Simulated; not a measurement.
# Au2YSi2, a composed functional: a self-consistent calculation at fixed positions

Program: an electronic-structure code (development build), plane waves with its own PAW datasets. The cell is a known structure type with other elements put in, then strained and with its atoms displaced. It was generated, and needn't be a real material.

## Input

Lengths are in Å, energies in eV and positions fractional. Keys for the starting density, mixing and convergence are left out.

```yaml
crystal:
  lattice:
    - [-0.004928, 4.280139, 0.003577]
    - [4.278003, -0.004928, 0.003573]
    - [2.132333, 2.133397, -5.037667]
  atoms:
    - { symbol: Au, position: [0.789413, 0.282219, 0.472588] }
    - { symbol: Au, position: [0.275763, 0.761334, 0.490631] }
    - { symbol: "Y", position: [0.015112, 0.021869, 0.001272] }
    - { symbol: Si, position: [0.402729, 0.411043, 0.261708] }
    - { symbol: Si, position: [0.63667, 0.621322, 0.73959] }
kpoints:
  mp_grid: { grid: [5, 5, 4], shift: [0.0, 0.0, 0.0] }
magnetization:
  spin_polarized: false
scf:
  occupations: { method: fermi_dirac }
  lower_state_search: "off"
hamiltonian:
  pseudopotentials: { kind: paw }
  xc: { exchange: rpbe, correlation: pbe }
basis:
  ecutwfc: 420
```

## Result

- Free energy: -31462.1233 eV per cell, -6292.4247 eV per atom (its zero depends on the PAW datasets)
- Energy extrapolated to zero smearing: -31462.1057 eV per cell
- Valence electrons: 57
- k-points at the start of the run: 51
- Spin: not polarised

Electrons near each atom are the smooth valence density's integral over a sphere (radii in Å: Au 1.40, Y 1.40, Si 1.40). The spheres may overlap, only waves up to 11 Å⁻¹ are summed, and the values aren't ionic charges.

| Atom | Electrons |
|---|---|
| Au 1 | 18.20 |
| Au 2 | 18.21 |
| Y 3 | 8.78 |
| Si 4 | 3.84 |
| Si 5 | 3.57 |

Long-wave Fourier components of the smooth valence density, as its integral over the cell times exp(-iG·r), in electrons:

| h k l | d, Å | Re | Im |
|---|---|---|---|
| 0 0 1 | 5.041 | -23.6 | -3.72 |
| 1 0 0 | 3.942 | 5.12 | -0.53 |
| 0 1 0 | 3.941 | 1.86 | -0.37 |
| 1 0 1 | 3.938 | 4.79 | -0.43 |
| 0 1 1 | 3.936 | 4.84 | -0.78 |
| 1 -1 0 | 3.029 | -16.2 | 1.80 |
| 1 1 1 | 3.022 | -15.9 | 3.55 |
| 1 0 -1 | 2.646 | 3.41 | 0.16 |
| 0 1 -1 | 2.645 | 7.72 | -1.29 |
| 1 0 2 | 2.641 | 4.01 | -0.69 |
| 0 1 2 | 2.641 | 6.48 | -0.73 |
| 1 -1 -1 | 2.596 | 24.0 | -3.48 |
| 1 -1 1 | 2.596 | 24.4 | 1.10 |
| 1 1 0 | 2.595 | 23.3 | -7.77 |

This state isn't known to be the ground state.
